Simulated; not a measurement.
# Ru3DyB2, a composed functional: a self-consistent calculation at fixed positions

Program: an electronic-structure code (development build), plane waves with its own PAW datasets. The cell is a known structure type with other elements put in, at an estimated volume. It was generated, and needn't be a real material.

## Input

Lengths are in Å, energies in eV and positions fractional. Keys for the starting density, mixing and convergence are left out.

```yaml
crystal:
  lattice:
    - [2.779334, 4.813945, 0.0]
    - [-2.779334, 4.813945, 0.0]
    - [0.0, 0.0, 3.082358]
  atoms:
    - { symbol: Ru, position: [0.5, 0.5, 0.5] }
    - { symbol: Ru, position: [0.5, 0.0, 0.5] }
    - { symbol: Ru, position: [0.0, 0.5, 0.5] }
    - { symbol: Dy, position: [0.0, 0.0, 0.0] }
    - { symbol: B, position: [0.3333, 0.3334, 0.0] }
    - { symbol: B, position: [0.6666, 0.6667, 0.0] }
kpoints:
  mp_grid: { grid: [4, 4, 6], shift: [0.0, 0.0, 0.0] }
magnetization:
  spin_polarized: false
scf:
  occupations: { method: fermi_dirac }
  lower_state_search: "off"
hamiltonian:
  pseudopotentials: { kind: paw }
  xc:
    exchange: { pbe: { weight: 1.0, kappa: 0.694, mu: 0.1609 } }
    correlation: { pbe: { weight: 1.0, beta: 0.0533 } }
basis:
  ecutwfc: 420
```

## Result

- Free energy: -28364.9858 eV per cell, -4727.4976 eV per atom (its zero depends on the PAW datasets)
- Energy extrapolated to zero smearing: -28364.5849 eV per cell
- Valence electrons: 74
- k-points at the start of the run: 28
- Spin: not polarised

Electrons near each atom are the smooth valence density's integral over a sphere (radii in Å: Ru 1.40, Dy 1.40, B 1.15). The spheres may overlap, only waves up to 11 Å⁻¹ are summed, and the values aren't ionic charges.

| Atom | Electrons |
|---|---|
| Ru 1 | 15.38 |
| Ru 2 | 15.38 |
| Ru 3 | 15.38 |
| Dy 4 | 17.94 |
| B 5 | 3.03 |
| B 6 | 3.03 |

Long-wave Fourier components of the smooth valence density, as its integral over the cell times exp(-iG·r), in electrons:

| h k l | d, Å | Re | Im |
|---|---|---|---|
| 0 1 0 | 4.814 | 1.08 | 0.00 |
| 1 0 0 | 4.814 | 1.08 | 0.00 |
| 1 1 0 | 4.814 | 1.08 | 0.00 |
| 0 0 1 | 3.082 | -13.9 | 0.00 |
| 1 -1 0 | 2.779 | 5.20 | 0.00 |
| 1 2 0 | 2.779 | 5.20 | 0.00 |
| 2 1 0 | 2.779 | 5.20 | 0.00 |
| 0 1 1 | 2.596 | 18.5 | 0.00 |
| 0 1 -1 | 2.596 | 18.5 | 0.00 |
| 1 0 1 | 2.596 | 18.5 | 0.00 |
| 1 0 -1 | 2.596 | 18.5 | 0.00 |
| 1 1 1 | 2.596 | 18.5 | 0.00 |
| 1 1 -1 | 2.596 | 18.5 | 0.00 |
| 0 2 0 | 2.407 | 32.2 | 0.00 |

This state isn't known to be the ground state.
